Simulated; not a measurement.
# CdHgS2, PBE: a self-consistent calculation at fixed positions

Program: an electronic-structure code (development build), plane waves with its own PAW datasets. The cell is a known structure type with other elements put in, then strained and with its atoms displaced. It was generated, and needn't be a real material.

## Input

Lengths are in Å, energies in eV and positions fractional. Keys for the starting density, mixing and convergence are left out.

```yaml
crystal:
  lattice:
    - [1.802444, 3.128638, 0.023274]
    - [-1.84227, 3.151632, -0.075838]
    - [0.185172, -0.0567, 6.625563]
  atoms:
    - { symbol: Cd, position: [0.030341, 0.978909, 0.000231] }
    - { symbol: Hg, position: [0.965022, 0.024943, 0.494448] }
    - { symbol: S, position: [0.345079, 0.32897, 0.242446] }
    - { symbol: S, position: [0.678871, 0.693174, 0.751082] }
kpoints:
  mp_grid: { grid: [6, 6, 3], shift: [0.0, 0.5, 0.5] }
magnetization:
  spin_polarized: false
scf:
  occupations: { method: fermi_dirac }
  lower_state_search: "off"
hamiltonian:
  pseudopotentials: { kind: paw }
  xc: pbe
basis:
  ecutwfc: 420
```

## Result

- Free energy: -23872.2719 eV per cell, -5968.0680 eV per atom (its zero depends on the PAW datasets)
- Energy extrapolated to zero smearing: -23872.2663 eV per cell
- Valence electrons: 52
- k-points at the start of the run: 54
- Spin: not polarised

Electrons near each atom are the smooth valence density's integral over a sphere (radii in Å: Cd 1.40, Hg 1.40, S 1.32). The spheres may overlap, only waves up to 11 Å⁻¹ are summed, and the values aren't ionic charges.

| Atom | Electrons |
|---|---|
| Cd 1 | 18.77 |
| Hg 2 | 18.57 |
| S 3 | 5.39 |
| S 4 | 5.38 |

Long-wave Fourier components of the smooth valence density, as its integral over the cell times exp(-iG·r), in electrons:

| h k l | d, Å | Re | Im |
|---|---|---|---|
| 0 0 1 | 6.617 | 0.53 | -0.64 |
| 0 0 2 | 3.309 | 21.5 | 0.64 |
| 0 1 0 | 3.166 | 24.3 | -0.03 |
| 1 1 0 | 3.140 | 23.4 | 0.49 |
| 1 0 0 | 3.133 | 23.4 | 0.40 |
| 0 1 -1 | 2.920 | 5.58 | 3.69 |
| 1 0 1 | 2.876 | -3.10 | -5.29 |
| 1 1 -1 | 2.855 | -2.93 | -0.41 |
| 1 1 1 | 2.819 | 4.78 | -2.39 |
| 0 1 1 | 2.796 | -3.22 | 3.31 |
| 1 0 -1 | 2.790 | 4.92 | -4.94 |
| 0 1 -2 | 2.354 | 21.9 | -0.85 |
| 1 0 2 | 2.321 | 21.2 | 0.63 |
| 1 1 -2 | 2.296 | 21.7 | -0.91 |

This state isn't known to be the ground state.
